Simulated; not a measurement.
# Ce3Mg3Tl3, r2SCAN: a self-consistent calculation at fixed positions

Program: an electronic-structure code (development build), plane waves with its own PAW datasets. The cell is a known structure type with other elements put in, at an estimated volume. It was generated, and needn't be a real material.

## Input

Lengths are in Å, energies in eV and positions fractional. Keys for the starting density, mixing and convergence are left out.

```yaml
crystal:
  lattice:
    - [7.871042, 0.0, 0.0]
    - [-3.935521, 6.816526, 0.0]
    - [0.0, 0.0, 4.813899]
  atoms:
    - { symbol: Ce, position: [0.42374, 0.0, 0.0] }
    - { symbol: Ce, position: [0.57626, 0.57626, 0.0] }
    - { symbol: Ce, position: [0.0, 0.42374, 0.0] }
    - { symbol: Mg, position: [0.7552, 0.0, 0.5] }
    - { symbol: Mg, position: [0.2448, 0.2448, 0.5] }
    - { symbol: Mg, position: [0.0, 0.7552, 0.5] }
    - { symbol: Tl, position: [0.0, 0.0, 0.0] }
    - { symbol: Tl, position: [0.6667, 0.3333, 0.5] }
    - { symbol: Tl, position: [0.3333, 0.6667, 0.5] }
kpoints:
  mp_grid: { grid: [3, 3, 4], shift: [0.0, 0.0, 0.0] }
magnetization:
  spin_polarized: false
scf:
  occupations: { method: fermi_dirac, width: 0.1488 }
  lower_state_search: standard
hamiltonian:
  pseudopotentials: { kind: paw }
  xc: r2scan
basis:
  ecutwfc: 500
```

## Result

- Free energy: -59927.0109 eV per cell, -6658.5568 eV per atom (its zero depends on the PAW datasets)
- Energy extrapolated to zero smearing: -59926.2370 eV per cell
- Valence electrons: 105
- k-points at the start of the run: 12
- Spin: not polarised

Electrons near each atom are the smooth valence density's integral over a sphere (radii in Å: Ce 1.40, Mg 1.40, Tl 1.40). The spheres may overlap, only waves up to 11 Å⁻¹ are summed, and the values aren't ionic charges.

| Atom | Electrons |
|---|---|
| Ce 1 | 9.23 |
| Ce 2 | 9.23 |
| Ce 3 | 9.23 |
| Mg 4 | 8.84 |
| Mg 5 | 8.84 |
| Mg 6 | 8.84 |
| Tl 7 | 11.44 |
| Tl 8 | 11.48 |
| Tl 9 | 11.48 |

Long-wave Fourier components of the smooth valence density, as its integral over the cell times exp(-iG·r), in electrons:

| h k l | d, Å | Re | Im |
|---|---|---|---|
| 0 1 0 | 6.816 | 2.17 | 0.00 |
| 1 0 0 | 6.816 | 2.17 | 0.00 |
| 1 -1 0 | 6.816 | 2.16 | 0.00 |
| 0 0 1 | 4.814 | -11.7 | 0.00 |
| 1 1 0 | 3.936 | 11.6 | 3.87 |
| 1 -2 0 | 3.936 | 11.6 | 3.87 |
| 2 -1 0 | 3.936 | 11.6 | -3.87 |
| 0 1 1 | 3.932 | 4.28 | 0.00 |
| 0 1 -1 | 3.932 | 4.28 | 0.00 |
| 1 0 1 | 3.932 | 4.28 | 0.00 |
| 1 0 -1 | 3.932 | 4.28 | 0.00 |
| 1 -1 1 | 3.932 | 4.29 | 0.00 |
| 1 -1 -1 | 3.932 | 4.29 | 0.00 |
| 0 2 0 | 3.408 | 4.21 | 0.00 |

This state isn't known to be the ground state.
